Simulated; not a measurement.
# N2In4F2, r2SCAN: a self-consistent calculation at fixed positions

Program: an electronic-structure code (development build), plane waves with its own PAW datasets. The cell is a known structure type with other elements put in, at an estimated volume, with no exact symmetry. It was generated, and needn't be a real material.

## Input

Lengths are in Å, energies in eV and positions fractional. Keys for the starting density, mixing and convergence are left out.

```yaml
crystal:
  lattice:
    - [0.00738121, 4.64201726, -0.06044889]
    - [4.64737382, 0.00738121, -0.0016709]
    - [2.32938092, 2.39720509, -5.60900578]
  atoms:
    - { symbol: "N", position: [0.511464, 0.47419, 0.011929] }
    - { symbol: "N", position: [0.235815, 0.737307, 0.506597] }
    - { symbol: In, position: [0.147789, 0.168371, 0.682384] }
    - { symbol: In, position: [0.898889, 0.40435, 0.176688] }
    - { symbol: In, position: [0.578672, 0.082869, 0.827888] }
    - { symbol: In, position: [0.824272, 0.825888, 0.342712] }
    - { symbol: F, position: [0.008033, 0.000682, 0.995372] }
    - { symbol: F, position: [0.728432, 0.236546, 0.517988] }
kpoints:
  mp_grid: { grid: [4, 4, 3], shift: [0.5, 0.5, 0.0] }
magnetization:
  spin_polarized: false
scf:
  occupations: { method: fermi_dirac }
  lower_state_search: "off"
hamiltonian:
  pseudopotentials: { kind: paw }
  xc: r2scan
basis:
  ecutwfc: 500
```

## Result

- Free energy: -24820.9229 eV per cell, -3102.6154 eV per atom (its zero depends on the PAW datasets)
- Energy extrapolated to zero smearing: -24820.8813 eV per cell
- Valence electrons: 76
- k-points at the start of the run: 24
- Spin: not polarised

Electrons near each atom are the smooth valence density's integral over a sphere (radii in Å: N 1.02, In 1.40, F 0.96). The spheres may overlap, only waves up to 11 Å⁻¹ are summed, and the values aren't ionic charges.

| Atom | Electrons |
|---|---|
| N 1 | 4.47 |
| N 2 | 4.47 |
| In 3 | 12.28 |
| In 4 | 11.89 |
| In 5 | 12.35 |
| In 6 | 11.84 |
| F 7 | 7.02 |
| F 8 | 7.05 |

Long-wave Fourier components of the smooth valence density, as its integral over the cell times exp(-iG·r), in electrons:

| h k l | d, Å | Re | Im |
|---|---|---|---|
| 0 0 1 | 5.577 | -0.47 | 1.38 |
| 1 0 1 | 4.325 | 11.8 | -11.0 |
| 0 1 1 | 4.291 | 12.3 | 10.7 |
| 0 1 0 | 4.289 | 11.6 | -12.5 |
| 1 0 0 | 4.246 | 10.7 | 12.9 |
| 1 1 1 | 3.289 | 0.13 | -2.23 |
| 1 -1 0 | 3.279 | -0.16 | -0.76 |
| 1 0 2 | 2.939 | -11.7 | -11.0 |
| 0 1 2 | 2.904 | -13.4 | 14.9 |
| 0 1 -1 | 2.902 | -12.3 | -15.0 |
| 1 0 -1 | 2.865 | -12.6 | 9.69 |
| 1 1 2 | 2.857 | 3.36 | -0.15 |
| 1 -1 1 | 2.849 | 2.55 | -1.54 |
| 1 1 0 | 2.810 | 3.54 | 0.26 |

This state isn't known to be the ground state.
